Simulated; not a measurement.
# Na4O8Co2Ge, PBE: a self-consistent calculation at fixed positions

Program: an electronic-structure code (development build), plane waves with its own PAW datasets. The cell is a crystal's, with a point defect. It was generated, and needn't be a real material.

## Input

Lengths are in Å, energies in eV and positions fractional. Keys for the starting density, mixing and convergence are left out.

```yaml
crystal:
  lattice:
    - [5.636972, -0.098763, -0.010753]
    - [-0.134138, 7.140868, -0.262061]
    - [-0.011314, -0.204672, 5.796829]
  atoms:
    - { symbol: Na, position: [0.477841, 0.246641, 0.325892] }
    - { symbol: Na, position: [0.990197, 0.7574, 0.68526] }
    - { symbol: O, position: [0.924289, 0.224641, 0.382209] }
    - { symbol: O, position: [0.421452, 0.718713, 0.618713] }
    - { symbol: O, position: [0.42632, 0.54976, 0.154202] }
    - { symbol: O, position: [0.918883, 0.04308, 0.848567] }
    - { symbol: O, position: [0.368243, 0.945923, 0.211993] }
    - { symbol: O, position: [0.85938, 0.454254, 0.796682] }
    - { symbol: Na, position: [0.995058, 0.492138, 0.177827] }
    - { symbol: Na, position: [0.491771, 0.984946, 0.820347] }
    - { symbol: Co, position: [0.998346, 0.004554, 0.181807] }
    - { symbol: Co, position: [0.501171, 0.499288, 0.821302] }
    - { symbol: O, position: [0.831585, 0.772957, 0.29263] }
    - { symbol: O, position: [0.342991, 0.274344, 0.704177] }
    - { symbol: Ge, position: [0.507945, 0.74907, 0.317359] }
kpoints:
  mp_grid: { grid: [3, 3, 3], shift: [0.5, 0.5, 0.0] }
magnetization:
  spin_polarized: false
scf:
  occupations: { method: fermi_dirac }
  lower_state_search: "off"
hamiltonian:
  pseudopotentials: { kind: paw }
  xc: pbe
basis:
  ecutwfc: 420
```

## Result

- Free energy: -25025.7335 eV per cell, -1668.3822 eV per atom (its zero depends on the PAW datasets)
- Energy extrapolated to zero smearing: -25025.4398 eV per cell
- Valence electrons: 132
- k-points at the start of the run: 14
- Spin: not polarised

Electrons near each atom are the smooth valence density's integral over a sphere (radii in Å: Na 1.40, O 0.95, Co 1.39, Ge 1.40). The spheres may overlap, only waves up to 11 Å⁻¹ are summed, and the values aren't ionic charges.

| Atom | Electrons |
|---|---|
| Na 1 | 8.34 |
| Na 2 | 8.35 |
| O 3 | 5.38 |
| O 4 | 5.64 |
| O 5 | 5.75 |
| O 6 | 5.38 |
| O 7 | 5.67 |
| O 8 | 5.36 |
| Na 9 | 8.34 |
| Na 10 | 8.39 |
| Co 11 | 16.44 |
| Co 12 | 16.56 |
| O 13 | 5.65 |
| O 14 | 5.41 |
| Ge 15 | 14.69 |

Long-wave Fourier components of the smooth valence density, as its integral over the cell times exp(-iG·r), in electrons:

| h k l | d, Å | Re | Im |
|---|---|---|---|
| 0 1 0 | 7.124 | 0.20 | 12.9 |
| 0 0 1 | 5.785 | 6.09 | -11.0 |
| 1 0 0 | 5.634 | -12.5 | 0.72 |
| 0 1 -1 | 4.658 | -4.74 | 12.6 |
| 1 -1 0 | 4.500 | 21.1 | 5.16 |
| 1 1 0 | 4.343 | 16.5 | -7.56 |
| 0 1 1 | 4.340 | 3.54 | -20.2 |
| 1 0 -1 | 4.048 | 4.98 | 13.4 |
| 1 0 1 | 4.024 | 4.93 | -12.0 |
| 1 -1 1 | 3.624 | 16.6 | -1.64 |
| 0 2 0 | 3.562 | 13.8 | 1.44 |
| 1 1 -1 | 3.557 | 18.3 | -1.60 |
| 1 -1 -1 | 3.484 | -4.91 | -0.55 |
| 1 1 1 | 3.395 | -2.00 | 1.58 |

This state isn't known to be the ground state.
